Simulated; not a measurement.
# Se2Na2Cu2, PBE: a self-consistent calculation at fixed positions

Program: an electronic-structure code (development build), plane waves with its own PAW datasets. The cell is strained, with displaced atoms. It was generated, and needn't be a real material.

## Input

Lengths are in Å, energies in eV and positions fractional. Keys for the starting density, mixing and convergence are left out.

```yaml
crystal:
  lattice:
    - [4.290633, -0.079173, -0.050199]
    - [-0.079173, 4.158204, 0.057611]
    - [-0.083502, 0.095831, 6.81365]
  atoms:
    - { symbol: Se, position: [0.211494, 0.282594, 0.728156] }
    - { symbol: Se, position: [0.750288, 0.763085, 0.271401] }
    - { symbol: Na, position: [0.222492, 0.244003, 0.139877] }
    - { symbol: Na, position: [0.792527, 0.818583, 0.874482] }
    - { symbol: Cu, position: [0.739049, 0.310439, 0.54015] }
    - { symbol: Cu, position: [0.261537, 0.7064, 0.489904] }
kpoints:
  mp_grid: { grid: [4, 4, 3], shift: [0.5, 0.5, 0.0] }
magnetization:
  spin_polarized: false
scf:
  occupations: { method: fermi_dirac }
  lower_state_search: "off"
hamiltonian:
  pseudopotentials: { kind: paw }
  xc: pbe
basis:
  ecutwfc: 420
```

## Result

- Free energy: -27164.4546 eV per cell, -4527.4091 eV per atom (its zero depends on the PAW datasets)
- Energy extrapolated to zero smearing: -27164.4544 eV per cell
- Valence electrons: 88
- k-points at the start of the run: 24
- Spin: not polarised

Electrons near each atom are the smooth valence density's integral over a sphere (radii in Å: Se 1.40, Na 1.40, Cu 1.40). The spheres may overlap, only waves up to 11 Å⁻¹ are summed, and the values aren't ionic charges.

| Atom | Electrons |
|---|---|
| Se 1 | 15.15 |
| Se 2 | 15.05 |
| Na 3 | 8.27 |
| Na 4 | 8.32 |
| Cu 5 | 18.44 |
| Cu 6 | 18.43 |

Long-wave Fourier components of the smooth valence density, as the integral over the cell of the density times exp(-iG·r), in electrons:

| h k l | d, Å | Re | Im |
|---|---|---|---|
| 0 0 1 | 6.810 | -28.1 | 2.81 |
| 1 0 0 | 4.287 | 4.12 | 0.26 |
| 0 1 0 | 4.155 | -8.69 | 0.12 |
| 1 0 -1 | 3.667 | -4.80 | -2.28 |
| 1 0 1 | 3.591 | 12.4 | 3.87 |
| 0 1 1 | 3.591 | 30.5 | -3.64 |
| 0 1 -1 | 3.505 | -5.79 | 1.74 |
| 0 0 2 | 3.405 | 4.51 | -5.45 |
| 1 -1 0 | 3.040 | 7.11 | 6.28 |
| 1 1 0 | 2.930 | -5.01 | 1.83 |
| 1 -1 -1 | 2.815 | 33.4 | 5.45 |
| 1 -1 1 | 2.740 | 29.4 | -1.98 |
| 1 0 -2 | 2.697 | 4.64 | -1.10 |
| 1 1 1 | 2.695 | -32.5 | 7.04 |

This state isn't known to be the ground state.
